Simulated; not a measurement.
# S2Ni2PbTiO3, a composed functional +U: a self-consistent calculation at fixed positions

Program: an electronic-structure code (development build), plane waves with its own PAW datasets. The cell is a stack of two films. It was generated, and needn't be a real material.

## Input

Lengths are in Å, energies in eV and positions fractional. Keys for the starting density, mixing and convergence are left out.

```yaml
crystal:
  lattice:
    - [3.710246, 0.03571, -0.006874]
    - [0.897555, 3.587164, 0.044183]
    - [-0.017304, 0.119212, 9.604042]
  atoms:
    - { symbol: S, position: [0.363636, 0.741815, 0.053785] }
    - { symbol: S, position: [0.657672, 0.068187, 0.276844] }
    - { symbol: Ni, position: [0.025194, 0.414896, 0.381011], spin: 2.0 }
    - { symbol: Ni, position: [0.013685, 0.430965, 0.169119], spin: 2.0 }
    - { symbol: Pb, position: [0.848526, 0.309926, 0.83683] }
    - { symbol: Ti, position: [0.288928, 0.848345, 0.576014], spin: 1.0 }
    - { symbol: O, position: [0.317065, 0.376652, 0.572101] }
    - { symbol: O, position: [0.791245, 0.900007, 0.588898] }
    - { symbol: O, position: [0.351978, 0.939199, 0.835766] }
kpoints:
  mp_grid: { grid: [5, 5, 2], shift: [0.0, 0.5, 0.0] }
magnetization:
  spin_polarized: true
scf:
  occupations: { method: fermi_dirac, width: 0.0148 }
hamiltonian:
  pseudopotentials: { kind: paw }
  xc: { exchange: slater, correlation: lyp }
  hubbard:
    projectors: all-electron-ortho-atomic
    sites:
      - { species: Ni, l: d, u_eff: 3.36 }
      - { species: Ti, l: d, u_eff: 2.73 }
basis:
  ecutwfc: 420
```

## Result

- Free energy: -28750.2215 eV per cell, -3194.4691 eV per atom (its zero depends on the PAW datasets)
- Energy extrapolated to zero smearing: -28750.2199 eV per cell
- Valence electrons: 92
- k-points at the start of the run: 26
- Spin: collinear
- Total spin moment of the cell: about 1.6 μB

Electrons near each atom are the smooth valence density's integral over a sphere (radii in Å: S 1.32, Ni 1.38, Pb 1.40, Ti 1.40, O 0.95). The spheres may overlap, only waves up to 11 Å⁻¹ are summed, and the values aren't ionic charges. The spin moments are the program's own, from other spheres that don't overlap.

| Atom | Electrons | Spin moment, μB |
|---|---|---|
| S 1 | 5.14 | 0.01 |
| S 2 | 5.22 | 0.09 |
| Ni 3 | 17.83 | 0.80 |
| Ni 4 | 17.98 | 0.65 |
| Pb 5 | 12.07 | 0.00 |
| Ti 6 | 12.29 | -0.01 |
| O 7 | 5.77 | 0.03 |
| O 8 | 5.71 | 0.03 |
| O 9 | 5.57 | -0.03 |

Long-wave Fourier components of the smooth valence density, as its integral over the cell times exp(-iG·r), in electrons:

| h k l | d, Å | Re | Im |
|---|---|---|---|
| 0 0 1 | 9.602 | -10.5 | -7.45 |
| 0 0 2 | 4.801 | -4.20 | -1.71 |
| 1 0 0 | 3.591 | 24.5 | -7.57 |
| 0 1 0 | 3.578 | -16.6 | -12.0 |
| 0 1 1 | 3.380 | -9.85 | 18.1 |
| 1 0 -1 | 3.374 | -1.14 | 25.9 |
| 1 0 1 | 3.352 | -2.15 | -12.5 |
| 0 1 -1 | 3.325 | 6.84 | -23.3 |
| 0 0 3 | 3.201 | -16.3 | 7.13 |
| 1 1 0 | 2.930 | -19.3 | -15.9 |
| 0 1 2 | 2.904 | 17.6 | 6.82 |
| 1 0 -2 | 2.889 | -0.68 | -13.8 |
| 1 0 2 | 2.862 | -15.8 | -2.80 |
| 0 1 -2 | 2.834 | -7.94 | 12.9 |

This state isn't known to be the ground state.
